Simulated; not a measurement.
# Cd2Pr2, PBE +U: a self-consistent calculation at fixed positions

Program: an electronic-structure code (development build), plane waves with its own PAW datasets. The cell matches entry 9008812 of the Crystallography Open Database, at 1.029 times its volume per atom.

## Input

Lengths are in Å, energies in eV and positions fractional. Keys for the starting density, mixing and convergence are left out.

```yaml
crystal:
  lattice:
    - [3.85615062, 3.85615062, 0.0]
    - [0.0, 3.85615062, 3.85615062]
    - [3.85615062, 0.0, 3.85615062]
  atoms:
    - { symbol: Cd, position: [0.0, 0.0, 0.0], spin: 0.0 }
    - { symbol: Cd, position: [0.5, 0.5, 0.5], spin: 0.0 }
    - { symbol: Pr, position: [0.25, 0.25, 0.25], spin: 2.0 }
    - { symbol: Pr, position: [0.75, 0.75, 0.75], spin: 2.0 }
kpoints:
  mp_grid: { grid: [4, 4, 4], shift: [0.0, 0.0, 0.0] }
magnetization:
  spin_polarized: true
scf:
  occupations: { method: cold, width: 0.159 }
hamiltonian:
  pseudopotentials: { kind: paw }
  xc: pbe
  hubbard: { projectors: atomic, sites: [{ species: Pr, l: f, u_eff: 2.87 }] }
basis:
  ecutwfc: 420
```

## Result

- Free energy: -30378.1227 eV per cell, -7594.5307 eV per atom (its zero depends on the PAW datasets)
- Energy extrapolated to zero smearing: -30378.1228 eV per cell
- Valence electrons: 66
- k-points at the start of the run: 36 (the crystal's symmetry wasn't imposed)
- Spin: collinear
- Total spin moment of the cell: about 5.6 μB

Electrons near each atom are the smooth valence density's integral over a sphere (radii in Å: Cd 1.40, Pr 1.40). The spheres may overlap, only waves up to 11 Å⁻¹ are summed, and the values aren't ionic charges. The spin moments are the program's own, from other spheres that don't overlap.

| Atom | Electrons | Spin moment, μB |
|---|---|---|
| Cd 1 | 18.79 | 0.07 |
| Cd 2 | 18.79 | 0.07 |
| Pr 3 | 10.38 | 2.33 |
| Pr 4 | 10.38 | 2.33 |

Long-wave Fourier components of the smooth valence density, as its integral over the cell times exp(-iG·r), in electrons:

| h k l | d, Å | Re | Im |
|---|---|---|---|
| 0 1 1 | 3.856 | 16.1 | 0.00 |
| 1 0 1 | 3.856 | 16.1 | 0.00 |
| 1 1 0 | 3.856 | 16.1 | 0.00 |
| 0 1 -1 | 2.727 | 34.6 | 0.00 |
| 1 0 -1 | 2.727 | 34.6 | 0.00 |
| 1 1 2 | 2.727 | 34.6 | 0.00 |
| 1 2 1 | 2.727 | 34.6 | 0.00 |
| 1 -1 0 | 2.727 | 34.6 | 0.00 |
| 2 1 1 | 2.727 | 34.6 | 0.00 |
| 0 0 2 | 2.226 | 14.2 | 0.00 |
| 0 2 0 | 2.226 | 14.2 | 0.00 |
| 2 0 0 | 2.226 | 14.2 | 0.00 |
| 2 2 2 | 2.226 | 14.2 | 0.00 |
| 0 2 2 | 1.928 | 22.1 | 0.00 |

This state isn't known to be the ground state. An open f shell has many self-consistent states, and a run often ends in a higher one.
